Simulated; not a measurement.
# Ca2IP, a composed functional: a self-consistent calculation at fixed positions

Program: an electronic-structure code (development build), plane waves with its own PAW datasets. The cell is strained, with displaced atoms. It was generated, and needn't be a real material.

## Input

Lengths are in Å, energies in eV and positions fractional. Keys for the starting density, mixing and convergence are left out.

```yaml
crystal:
  lattice:
    - [4.301392, -0.117011, -0.049476]
    - [-2.252031, 3.772894, -0.10405]
    - [-2.269383, 1.041422, 7.257155]
  atoms:
    - { symbol: Ca, position: [0.240707, 0.767036, 0.678628] }
    - { symbol: Ca, position: [0.714427, 0.210134, 0.32805] }
    - { symbol: I, position: [0.990237, 0.940939, 0.020848] }
    - { symbol: P, position: [0.540709, 0.49687, 0.509749] }
kpoints:
  mp_grid: { grid: [5, 5, 3], shift: [0.0, 0.5, 0.5] }
magnetization:
  spin_polarized: false
scf:
  occupations: { method: fermi_dirac }
  lower_state_search: "off"
hamiltonian:
  pseudopotentials: { kind: paw }
  xc: { exchange: r2scan, correlation: pbesol }
basis:
  ecutwfc: 500
```

## Result

- Free energy: -11956.0792 eV per cell, -2989.0198 eV per atom (its zero depends on the PAW datasets)
- Energy extrapolated to zero smearing: -11956.0792 eV per cell
- Valence electrons: 42
- k-points at the start of the run: 38
- Spin: not polarised

Electrons near each atom are the smooth valence density's integral over a sphere (radii in Å: Ca 1.40, I 1.40, P 1.39). The spheres may overlap, only waves up to 11 Å⁻¹ are summed, and the values aren't ionic charges.

| Atom | Electrons |
|---|---|
| Ca 1 | 8.48 |
| Ca 2 | 8.48 |
| I 3 | 15.17 |
| P 4 | 4.71 |

Long-wave Fourier components of the smooth valence density, as the integral over the cell of the density times exp(-iG·r), in electrons:

| h k l | d, Å | Re | Im |
|---|---|---|---|
| 0 0 1 | 7.260 | 2.89 | -1.58 |
| 1 -1 -1 | 3.744 | 13.7 | -1.07 |
| 0 1 0 | 3.694 | 10.5 | 4.41 |
| 0 0 2 | 3.630 | 6.52 | -3.09 |
| 1 -1 0 | 3.610 | 1.06 | -5.24 |
| 1 0 0 | 3.547 | 7.92 | 1.29 |
| 1 0 -1 | 3.503 | 3.25 | -0.05 |
| 0 1 1 | 3.433 | 1.60 | 1.98 |
| 0 1 -1 | 3.168 | 20.7 | 6.14 |
| 1 -1 -2 | 3.102 | 20.0 | -0.01 |
| 1 0 1 | 2.944 | 21.7 | -0.10 |
| 1 -1 1 | 2.886 | 13.1 | -3.33 |
| 1 0 -2 | 2.869 | 16.7 | 5.01 |
| 0 1 2 | 2.728 | 14.9 | 1.36 |

This state isn't known to be the ground state.
